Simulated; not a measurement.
# W2Cd2O8, a composed functional: a self-consistent calculation at fixed positions

Program: an electronic-structure code (development build), plane waves with its own PAW datasets. The cell matches entry 1520645 of the Crystallography Open Database, at 0.973 times its volume per atom.

## Input

Lengths are in Å, energies in eV and positions fractional. Keys for the starting density, mixing and convergence are left out.

```yaml
crystal:
  lattice:
    - [4.99471493, 0.0, 0.0]
    - [0.0, 5.81735638, 0.0]
    - [-0.12978331, 0.0, 5.03674388]
  atoms:
    - { symbol: W, position: [0.0, 0.17855, 0.25] }
    - { symbol: W, position: [0.0, 0.82145, 0.75] }
    - { symbol: Cd, position: [0.5, 0.69729, 0.25] }
    - { symbol: Cd, position: [0.5, 0.30271, 0.75] }
    - { symbol: O, position: [0.2018, 0.0955, 0.9504] }
    - { symbol: O, position: [0.7982, 0.0955, 0.5496] }
    - { symbol: O, position: [0.7982, 0.9045, 0.0496] }
    - { symbol: O, position: [0.2018, 0.9045, 0.4504] }
    - { symbol: O, position: [0.242, 0.3703, 0.3839] }
    - { symbol: O, position: [0.758, 0.3703, 0.1161] }
    - { symbol: O, position: [0.758, 0.6297, 0.6161] }
    - { symbol: O, position: [0.242, 0.6297, 0.8839] }
kpoints:
  mp_grid: { grid: [4, 3, 4], shift: [0.5, 0.5, 0.0] }
magnetization:
  spin_polarized: false
scf:
  occupations: { method: gaussian, width: 0.0309 }
  lower_state_search: "off"
hamiltonian:
  pseudopotentials: { kind: paw }
  xc: { exchange: r2scan, correlation: pbe }
basis:
  ecutwfc: 500
```

## Result

- Free energy: -41879.6562 eV per cell, -3489.9713 eV per atom (its zero depends on the PAW datasets)
- Energy extrapolated to zero smearing: -41879.6562 eV per cell
- Valence electrons: 116
- k-points at the start of the run: 16
- Spin: not polarised

Electrons near each atom are the smooth valence density's integral over a sphere (radii in Å: W 1.40, Cd 1.40, O 0.95). The spheres may overlap, only waves up to 11 Å⁻¹ are summed, and the values aren't ionic charges.

| Atom | Electrons |
|---|---|
| W 1 | 13.77 |
| W 2 | 13.77 |
| Cd 3 | 18.68 |
| Cd 4 | 18.68 |
| O 5 | 5.85 |
| O 6 | 5.85 |
| O 7 | 5.85 |
| O 8 | 5.85 |
| O 9 | 5.84 |
| O 10 | 5.84 |
| O 11 | 5.84 |
| O 12 | 5.84 |

Long-wave Fourier components of the smooth valence density, as its integral over the cell times exp(-iG·r), in electrons:

| h k l | d, Å | Re | Im |
|---|---|---|---|
| 0 1 0 | 5.817 | 1.45 | 0.00 |
| 1 0 0 | 4.993 | -5.22 | 0.00 |
| 0 1 1 | 3.808 | 6.73 | 0.00 |
| 0 1 -1 | 3.808 | -6.73 | 0.00 |
| 1 1 0 | 3.789 | 21.7 | 0.00 |
| 1 -1 0 | 3.789 | 21.7 | 0.00 |
| 1 1 -1 | 3.057 | 38.7 | 0.00 |
| 1 -1 -1 | 3.057 | -38.7 | 0.00 |
| 1 1 1 | 3.000 | -37.2 | 0.00 |
| 1 -1 1 | 3.000 | 37.2 | 0.00 |
| 0 2 0 | 2.909 | -24.1 | 0.00 |
| 0 2 1 | 2.519 | -8.52 | 0.00 |
| 0 2 -1 | 2.519 | 8.52 | 0.00 |
| 0 0 2 | 2.518 | -20.5 | 0.00 |

This state isn't known to be the ground state.
